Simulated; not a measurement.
# O8Mg2Na4Si2, a composed functional: a self-consistent calculation at fixed positions

Program: an electronic-structure code (development build), plane waves with its own PAW datasets. The cell is strained, with displaced atoms. It was generated, and needn't be a real material.

## Input

Lengths are in Å, energies in eV and positions fractional. Keys for the starting density, mixing and convergence are left out.

```yaml
crystal:
  lattice:
    - [7.225302, -0.207074, -0.025576]
    - [-0.161881, 5.744651, 0.000491]
    - [-0.016345, 0.000389, 5.415644]
  atoms:
    - { symbol: O, position: [0.682192, 0.61863, 0.475317] }
    - { symbol: O, position: [0.218056, 0.351346, 0.958356] }
    - { symbol: O, position: [0.292202, 0.717122, 0.304752] }
    - { symbol: O, position: [0.74939, 0.270258, 0.862662] }
    - { symbol: Mg, position: [0.009805, 0.175472, 0.968151] }
    - { symbol: Mg, position: [0.47961, 0.780875, 0.477629] }
    - { symbol: O, position: [0.956257, 0.2405, 0.346569] }
    - { symbol: O, position: [0.437425, 0.779884, 0.876595] }
    - { symbol: O, position: [0.560846, 0.141076, 0.397326] }
    - { symbol: O, position: [0.060243, 0.868502, 0.897744] }
    - { symbol: Na, position: [0.48997, 0.18983, 0.982269] }
    - { symbol: Na, position: [0.019048, 0.806388, 0.487572] }
    - { symbol: Na, position: [0.758152, 0.659244, 0.967112] }
    - { symbol: Na, position: [0.245006, 0.31788, 0.452761] }
    - { symbol: Si, position: [0.233715, 0.712183, 0.984629] }
    - { symbol: Si, position: [0.736159, 0.300446, 0.52435] }
kpoints:
  mp_grid: { grid: [3, 3, 4], shift: [0.0, 0.0, 0.0] }
magnetization:
  spin_polarized: false
scf:
  occupations: { method: fermi_dirac }
  lower_state_search: "off"
hamiltonian:
  pseudopotentials: { kind: paw }
  xc:
    exchange: { pbe: { weight: 1.0, kappa: 1.02, mu: 0.1522 } }
    correlation: pbe
basis:
  ecutwfc: 420
```

## Result

- Free energy: -15507.0059 eV per cell, -969.1879 eV per atom (its zero depends on the PAW datasets)
- Energy extrapolated to zero smearing: -15507.0059 eV per cell
- Valence electrons: 112
- k-points at the start of the run: 19
- Spin: not polarised

Electrons near each atom are the smooth valence density's integral over a sphere (radii in Å: O 0.95, Mg 1.40, Na 1.40, Si 1.40). The spheres may overlap, only waves up to 11 Å⁻¹ are summed, and the values aren't ionic charges.

| Atom | Electrons |
|---|---|
| O 1 | 5.69 |
| O 2 | 5.66 |
| O 3 | 5.83 |
| O 4 | 5.69 |
| Mg 5 | 10.19 |
| Mg 6 | 10.62 |
| O 7 | 5.62 |
| O 8 | 5.79 |
| O 9 | 5.75 |
| O 10 | 5.82 |
| Na 11 | 8.62 |
| Na 12 | 8.35 |
| Na 13 | 8.28 |
| Na 14 | 8.36 |
| Si 15 | 5.66 |
| Si 16 | 4.74 |

Long-wave Fourier components of the smooth valence density, as the integral over the cell of the density times exp(-iG·r), in electrons:

| h k l | d, Å | Re | Im |
|---|---|---|---|
| 1 0 0 | 7.216 | -1.95 | -4.05 |
| 0 1 0 | 5.738 | 1.60 | -0.90 |
| 0 0 1 | 5.416 | 2.54 | -0.53 |
| 1 -1 0 | 4.621 | 1.44 | 4.67 |
| 1 1 0 | 4.372 | 3.33 | -9.46 |
| 1 0 -1 | 4.345 | 12.4 | -0.01 |
| 1 0 1 | 4.318 | 0.84 | 2.96 |
| 0 1 -1 | 3.939 | 4.29 | -13.9 |
| 0 1 1 | 3.938 | 1.11 | -11.0 |
| 2 0 0 | 3.608 | 9.80 | -4.07 |
| 1 -1 -1 | 3.522 | -3.36 | -7.19 |
| 1 -1 1 | 3.508 | 7.84 | -1.13 |
| 1 1 -1 | 3.409 | -1.03 | -3.12 |
| 1 1 1 | 3.395 | 2.35 | 0.91 |

This state isn't known to be the ground state.
